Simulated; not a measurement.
# ThBa2Cu2S5, PBE: a self-consistent calculation at fixed positions

Program: an electronic-structure code (development build), plane waves with its own PAW datasets. The cell matches entry 1562707 of the Crystallography Open Database, at 1.003 times its volume per atom.

## Input

Lengths are in Å, energies in eV and positions fractional. Keys for the starting density, mixing and convergence are left out.

```yaml
crystal:
  lattice:
    - [0.0, 4.120318, 0.0]
    - [6.788078, -2.060159, 0.0]
    - [-2.698824, 2.060159, -8.424853]
  atoms:
    - { symbol: Th, position: [0.0, 0.0, 0.0] }
    - { symbol: Ba, position: [0.17549, 0.65858, 0.3076] }
    - { symbol: Ba, position: [0.82451, 0.34142, 0.6924] }
    - { symbol: Cu, position: [0.55513, 0.81054, 0.70028] }
    - { symbol: Cu, position: [0.44487, 0.18946, 0.29972] }
    - { symbol: S, position: [0.14893, 0.9839, 0.68604] }
    - { symbol: S, position: [0.85107, 0.0161, 0.31396] }
    - { symbol: S, position: [0.38445, 0.70392, 0.93502] }
    - { symbol: S, position: [0.61555, 0.29608, 0.06498] }
    - { symbol: S, position: [0.5, 0.5, 0.5] }
kpoints:
  mp_grid: { grid: [5, 3, 2], shift: [0.0, 0.5, 0.5] }
magnetization:
  spin_polarized: false
scf:
  occupations: { method: fermi_dirac }
  lower_state_search: "off"
hamiltonian:
  pseudopotentials: { kind: paw }
  xc: pbe
basis:
  ecutwfc: 420
```

## Result

- Free energy: -42909.2114 eV per cell, -4290.9211 eV per atom (its zero depends on the PAW datasets)
- Energy extrapolated to zero smearing: -42909.2107 eV per cell
- Valence electrons: 100
- k-points at the start of the run: 15
- Spin: not polarised

Electrons near each atom are the smooth valence density's integral over a sphere (radii in Å: Th 1.40, Ba 1.40, Cu 1.40, S 1.32). The spheres may overlap, only waves up to 11 Å⁻¹ are summed, and the values aren't ionic charges.

| Atom | Electrons |
|---|---|
| Th 1 | 8.59 |
| Ba 2 | 7.37 |
| Ba 3 | 7.37 |
| Cu 4 | 18.65 |
| Cu 5 | 18.65 |
| S 6 | 5.43 |
| S 7 | 5.43 |
| S 8 | 5.41 |
| S 9 | 5.41 |
| S 10 | 5.50 |

Long-wave Fourier components of the smooth valence density, as the integral over the cell of the density times exp(-iG·r), in electrons:

| h k l | d, Å | Re | Im |
|---|---|---|---|
| 0 0 1 | 8.425 | -6.86 | 0.00 |
| 0 1 0 | 6.465 | 16.2 | 0.00 |
| 0 1 -1 | 6.107 | 30.5 | 0.00 |
| 0 1 1 | 4.507 | -20.0 | 0.00 |
| 0 0 2 | 4.212 | -24.3 | 0.00 |
| 0 1 -2 | 4.157 | -17.0 | 0.00 |
| 1 0 0 | 3.904 | -24.8 | 0.00 |
| 1 -1 1 | 3.904 | -24.8 | 0.00 |
| 1 0 1 | 3.747 | -0.80 | 0.00 |
| 1 -1 0 | 3.747 | -0.80 | 0.00 |
| 0 2 -1 | 3.382 | 29.1 | 0.00 |
| 1 0 -1 | 3.368 | 19.9 | 0.00 |
| 1 -1 2 | 3.368 | 19.9 | 0.00 |
| 0 2 0 | 3.232 | -16.5 | 0.00 |

This state isn't known to be the ground state.
